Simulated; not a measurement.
# SnMn2Co4, a composed functional: a self-consistent calculation at fixed positions

Program: an electronic-structure code (development build), plane waves with its own PAW datasets. The cell is a crystal's, with a point defect. It was generated, and needn't be a real material.

## Input

Lengths are in Å, energies in eV and positions fractional. Keys for the starting density, mixing and convergence are left out.

```yaml
crystal:
  lattice:
    - [-3.076469, 6.154408, 3.076993]
    - [3.076581, -0.000441, 3.077987]
    - [3.07632, 3.07722, -0.000181]
  atoms:
    - { symbol: Sn, position: [0.271616, 0.754979, 0.493733] }
    - { symbol: Mn, position: [0.984879, 0.001864, 0.01706] }
    - { symbol: Mn, position: [0.510866, 0.488701, 0.011553] }
    - { symbol: Co, position: [0.109282, 0.358057, 0.285249] }
    - { symbol: Co, position: [0.616151, 0.881599, 0.242919] }
    - { symbol: Co, position: [0.36623, 0.120756, 0.747688] }
    - { symbol: Co, position: [0.860353, 0.632106, 0.720433] }
kpoints:
  mp_grid: { grid: [3, 5, 5], shift: [0.5, 0.0, 0.5] }
magnetization:
  spin_polarized: false
scf:
  occupations: { method: fermi_dirac }
  lower_state_search: "off"
hamiltonian:
  pseudopotentials: { kind: paw }
  xc: { exchange: { slater: 0.2, rpw86: 0.8 }, correlation: pbe }
basis:
  ecutwfc: 420
```

## Result

- Free energy: -34334.0894 eV per cell, -4904.8699 eV per atom (its zero depends on the PAW datasets)
- Energy extrapolated to zero smearing: -34333.6900 eV per cell
- Valence electrons: 112
- k-points at the start of the run: 38
- Spin: not polarised

Electrons near each atom are the smooth valence density's integral over a sphere (radii in Å: Sn 1.40, Mn 1.40, Co 1.39). The spheres may overlap, only waves up to 11 Å⁻¹ are summed, and the values aren't ionic charges.

| Atom | Electrons |
|---|---|
| Sn 1 | 12.44 |
| Mn 2 | 14.17 |
| Mn 3 | 14.27 |
| Co 4 | 16.44 |
| Co 5 | 16.45 |
| Co 6 | 16.61 |
| Co 7 | 16.30 |

Long-wave Fourier components of the smooth valence density, as its integral over the cell times exp(-iG·r), in electrons:

| h k l | d, Å | Re | Im |
|---|---|---|---|
| 1 0 0 | 7.106 | -1.73 | -9.11 |
| 0 1 0 | 3.712 | 2.54 | 7.76 |
| 1 0 1 | 3.712 | -2.74 | 10.7 |
| 0 1 1 | 3.711 | 2.28 | -10.6 |
| 1 -1 0 | 3.554 | 14.3 | 0.66 |
| 0 0 1 | 3.553 | 8.21 | -2.31 |
| 1 1 1 | 3.553 | 17.3 | 0.51 |
| 2 0 0 | 3.553 | 13.6 | 3.12 |
| 1 1 0 | 3.078 | -21.4 | -4.94 |
| 2 0 1 | 3.077 | -20.9 | -11.1 |
| 1 -1 -1 | 3.076 | -21.6 | -2.61 |
| 2 1 1 | 2.824 | 3.49 | 11.0 |
| 2 -1 0 | 2.824 | 3.49 | 12.4 |
| 1 0 -1 | 2.824 | -3.11 | 10.5 |

This state isn't known to be the ground state.
